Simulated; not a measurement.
# Pb3C6Se6, a composed functional: a self-consistent calculation at fixed positions

Program: an electronic-structure code (development build), plane waves with its own PAW datasets. The cell is a known structure type with other elements put in, at an estimated volume, with no exact symmetry. It was generated, and needn't be a real material.

## Input

Lengths are in Å, energies in eV and positions fractional. Keys for the starting density, mixing and convergence are left out.

```yaml
crystal:
  lattice:
    - [9.23108298, 0.04297827, 0.05537223]
    - [-4.57831582, 8.26975036, -0.09361307]
    - [0.02444555, -0.03360791, 4.16094102]
  atoms:
    - { symbol: Pb, position: [0.499528, 0.500021, 0.500166] }
    - { symbol: Pb, position: [0.999169, 0.499506, 0.504212] }
    - { symbol: Pb, position: [0.497093, 0.99837, 0.5078] }
    - { symbol: C, position: [0.910566, 0.822827, 0.000112] }
    - { symbol: C, position: [0.084812, 0.910295, 0.003164] }
    - { symbol: C, position: [0.174346, 0.088815, 0.000211] }
    - { symbol: C, position: [0.087258, 0.176934, 0.995804] }
    - { symbol: C, position: [0.912018, 0.090973, 0.995618] }
    - { symbol: C, position: [0.824933, 0.916743, 0.005027] }
    - { symbol: Se, position: [0.795769, 0.595025, 0.99537] }
    - { symbol: Se, position: [0.206856, 0.795756, 0.003504] }
    - { symbol: Se, position: [0.407756, 0.203129, 0.992144] }
    - { symbol: Se, position: [0.206374, 0.412989, 0.009754] }
    - { symbol: Se, position: [0.797631, 0.205429, 0.998339] }
    - { symbol: Se, position: [0.592483, 0.793981, 0.999174] }
kpoints:
  mp_grid: { grid: [3, 2, 4], shift: [0.0, 0.5, 0.0] }
magnetization:
  spin_polarized: false
scf:
  occupations: { method: fermi_dirac, width: 0.1056 }
  lower_state_search: "off"
hamiltonian:
  pseudopotentials: { kind: paw }
  xc: { exchange: { rpw86: 0.42, b88: 0.58 }, correlation: pbe }
basis:
  ecutwfc: 420
```

## Result

- Free energy: -70354.4870 eV per cell, -4690.2991 eV per atom (its zero depends on the PAW datasets)
- Energy extrapolated to zero smearing: -70354.4843 eV per cell
- Valence electrons: 162
- k-points at the start of the run: 12
- Spin: not polarised

Electrons near each atom are the smooth valence density's integral over a sphere (radii in Å: Pb 1.40, C 1.06, Se 1.40). The spheres may overlap, only waves up to 11 Å⁻¹ are summed, and the values aren't ionic charges.

| Atom | Electrons |
|---|---|
| Pb 1 | 11.83 |
| Pb 2 | 11.83 |
| Pb 3 | 11.84 |
| C 4 | 4.47 |
| C 5 | 4.40 |
| C 6 | 4.42 |
| C 7 | 4.46 |
| C 8 | 4.50 |
| C 9 | 4.41 |
| Se 10 | 15.21 |
| Se 11 | 15.19 |
| Se 12 | 15.20 |
| Se 13 | 15.13 |
| Se 14 | 15.27 |
| Se 15 | 15.21 |

Long-wave Fourier components of the smooth valence density, as its integral over the cell times exp(-iG·r), in electrons:

| h k l | d, Å | Re | Im |
|---|---|---|---|
| 0 1 0 | 8.290 | -5.12 | 0.65 |
| 1 0 0 | 8.097 | -4.96 | -0.24 |
| 1 -1 0 | 8.033 | -4.72 | 0.46 |
| 1 1 0 | 4.761 | -19.2 | -0.32 |
| 1 -2 0 | 4.723 | -19.3 | -1.06 |
| 2 -1 0 | 4.615 | -19.2 | 1.21 |
| 0 0 1 | 4.160 | 65.8 | 0.88 |
| 0 2 0 | 4.145 | -1.81 | -0.64 |
| 2 0 0 | 4.048 | -2.11 | 1.45 |
| 2 -2 0 | 4.017 | -1.34 | -0.31 |
| 0 1 -1 | 3.743 | 13.5 | -0.25 |
| 1 -1 1 | 3.722 | 15.4 | 0.04 |
| 1 0 1 | 3.704 | 12.8 | -0.73 |
| 1 0 -1 | 3.696 | 15.0 | 1.00 |

This state isn't known to be the ground state.
